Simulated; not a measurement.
# B2Be4O6F2, PBE: a self-consistent calculation at fixed positions

Program: an electronic-structure code (development build), plane waves with its own PAW datasets. The cell is strained, with displaced atoms. It was generated, and needn't be a real material.

## Input

Lengths are in Å, energies in eV and positions fractional. Keys for the starting density, mixing and convergence are left out.

```yaml
crystal:
  lattice:
    - [4.291689, -0.043055, -0.060463]
    - [-2.183132, 3.80901, 0.010526]
    - [-2.27149, 1.241415, 8.234584]
  atoms:
    - { symbol: B, position: [0.752096, 0.244509, 0.251435] }
    - { symbol: B, position: [0.248251, 0.746422, 0.749719] }
    - { symbol: Be, position: [0.435517, 0.563173, 0.311493] }
    - { symbol: Be, position: [0.06934, 0.94028, 0.190731] }
    - { symbol: Be, position: [0.567941, 0.435942, 0.690353] }
    - { symbol: Be, position: [0.938126, 0.076706, 0.811651] }
    - { symbol: O, position: [0.051146, 0.247074, 0.247421] }
    - { symbol: O, position: [0.751978, 0.555078, 0.249994] }
    - { symbol: O, position: [0.446374, 0.941814, 0.248913] }
    - { symbol: O, position: [0.951605, 0.75596, 0.749281] }
    - { symbol: O, position: [0.247018, 0.427817, 0.744419] }
    - { symbol: O, position: [0.549025, 0.045128, 0.750083] }
    - { symbol: F, position: [0.494165, 0.496349, 0.502395] }
    - { symbol: F, position: [0.991766, 0.993651, 0.998325] }
kpoints:
  mp_grid: { grid: [5, 5, 3], shift: [0.5, 0.5, 0.0] }
magnetization:
  spin_polarized: false
scf:
  occupations: { method: fermi_dirac, width: 0.0143 }
  lower_state_search: "off"
hamiltonian:
  pseudopotentials: { kind: paw }
  xc: pbe
basis:
  ecutwfc: 420
```

## Result

- Free energy: -5721.9863 eV per cell, -408.7133 eV per atom (its zero depends on the PAW datasets)
- Energy extrapolated to zero smearing: -5721.9863 eV per cell
- Valence electrons: 64
- k-points at the start of the run: 38
- Spin: not polarised

Electrons near each atom are the smooth valence density's integral over a sphere (radii in Å: B 1.15, Be 1.31, O 0.95, F 0.96). The spheres may overlap, only waves up to 11 Å⁻¹ are summed, and the values aren't ionic charges.

| Atom | Electrons |
|---|---|
| B 1 | 6.13 |
| B 2 | 5.99 |
| Be 3 | 5.14 |
| Be 4 | 5.24 |
| Be 5 | 5.38 |
| Be 6 | 5.50 |
| O 7 | 6.12 |
| O 8 | 6.04 |
| O 9 | 6.11 |
| O 10 | 6.09 |
| O 11 | 6.04 |
| O 12 | 6.12 |
| F 13 | 6.84 |
| F 14 | 6.83 |

Long-wave Fourier components of the smooth valence density, as the integral over the cell of the density times exp(-iG·r), in electrons:

| h k l | d, Å | Re | Im |
|---|---|---|---|
| 0 0 1 | 8.208 | -0.12 | 0.19 |
| 0 0 2 | 4.104 | -25.1 | -0.66 |
| 0 1 0 | 3.749 | 0.55 | -0.09 |
| 1 -1 -1 | 3.733 | -0.29 | -0.66 |
| 1 0 0 | 3.644 | 0.23 | -0.15 |
| 0 1 1 | 3.608 | 8.33 | 0.65 |
| 1 -1 0 | 3.581 | 8.02 | 0.33 |
| 1 0 -1 | 3.573 | 7.27 | 0.64 |
| 0 1 -1 | 3.241 | 16.9 | 0.03 |
| 1 -1 -2 | 3.240 | 16.4 | 0.22 |
| 1 0 1 | 3.131 | 17.1 | 0.60 |
| 1 0 -2 | 3.001 | 0.21 | 0.13 |
| 0 1 2 | 2.986 | -0.72 | 0.73 |
| 1 -1 1 | 2.964 | 0.12 | 0.50 |

This state isn't known to be the ground state.
